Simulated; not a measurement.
# BiAgCs2Br6, PBE: a self-consistent calculation at fixed positions

Program: an electronic-structure code (development build), plane waves with its own PAW datasets. The cell is strained, with displaced atoms. It was generated, and needn't be a real material.

## Input

Lengths are in Å, energies in eV and positions fractional. Keys for the starting density, mixing and convergence are left out.

```yaml
crystal:
  lattice:
    - [-0.021872, 5.776764, 5.634328]
    - [5.490214, 0.054368, 5.558087]
    - [5.619446, 5.829756, -0.074864]
  atoms:
    - { symbol: Bi, position: [0.003783, 0.009874, 0.973205] }
    - { symbol: Ag, position: [0.503329, 0.527961, 0.499554] }
    - { symbol: Cs, position: [0.25679, 0.222538, 0.281898] }
    - { symbol: Cs, position: [0.697919, 0.759973, 0.78563] }
    - { symbol: Br, position: [0.213959, 0.718196, 0.297835] }
    - { symbol: Br, position: [0.204175, 0.773122, 0.742408] }
    - { symbol: Br, position: [0.728223, 0.227524, 0.776174] }
    - { symbol: Br, position: [0.708378, 0.236561, 0.264584] }
    - { symbol: Br, position: [0.294808, 0.217461, 0.716624] }
    - { symbol: Br, position: [0.780834, 0.693103, 0.226345] }
kpoints:
  mp_grid: { grid: [3, 3, 3], shift: [0.5, 0.0, 0.5] }
magnetization:
  spin_polarized: false
scf:
  occupations: { method: fermi_dirac }
  lower_state_search: "off"
hamiltonian:
  pseudopotentials: { kind: paw }
  xc: pbe
basis:
  ecutwfc: 420
```

## Result

- Free energy: -48038.4731 eV per cell, -4803.8473 eV per atom (its zero depends on the PAW datasets)
- Energy extrapolated to zero smearing: -48038.4731 eV per cell
- Valence electrons: 94
- k-points at the start of the run: 14
- Spin: not polarised

Electrons near each atom are the smooth valence density's integral over a sphere (radii in Å: Bi 1.40, Ag 1.40, Cs 1.40, Br 1.40). The spheres may overlap, only waves up to 11 Å⁻¹ are summed, and the values aren't ionic charges.

| Atom | Electrons |
|---|---|
| Bi 1 | 12.62 |
| Ag 2 | 17.90 |
| Cs 3 | 6.68 |
| Cs 4 | 6.68 |
| Br 5 | 6.04 |
| Br 6 | 6.14 |
| Br 7 | 6.08 |
| Br 8 | 6.06 |
| Br 9 | 6.07 |
| Br 10 | 6.10 |

Long-wave Fourier components of the smooth valence density, as its integral over the cell times exp(-iG·r), in electrons:

| h k l | d, Å | Re | Im |
|---|---|---|---|
| 0 0 1 | 6.632 | -6.60 | 1.97 |
| 1 0 0 | 6.550 | -6.91 | 0.01 |
| 1 1 1 | 6.512 | -4.13 | 4.09 |
| 0 1 0 | 6.430 | -2.64 | 2.00 |
| 1 0 1 | 5.775 | 26.9 | 5.02 |
| 1 1 0 | 5.632 | 26.0 | -0.73 |
| 0 1 1 | 5.564 | 25.8 | 5.11 |
| 1 1 2 | 4.045 | 24.3 | 0.14 |
| 2 1 1 | 4.033 | 24.2 | 0.21 |
| 0 1 -1 | 4.031 | 25.3 | -6.86 |
| 1 0 -1 | 4.013 | 24.9 | 5.35 |
| 1 -1 0 | 3.969 | 24.0 | -3.43 |
| 1 2 1 | 3.906 | 25.1 | -8.01 |
| 1 0 2 | 3.489 | -4.65 | 2.23 |

This state isn't known to be the ground state.
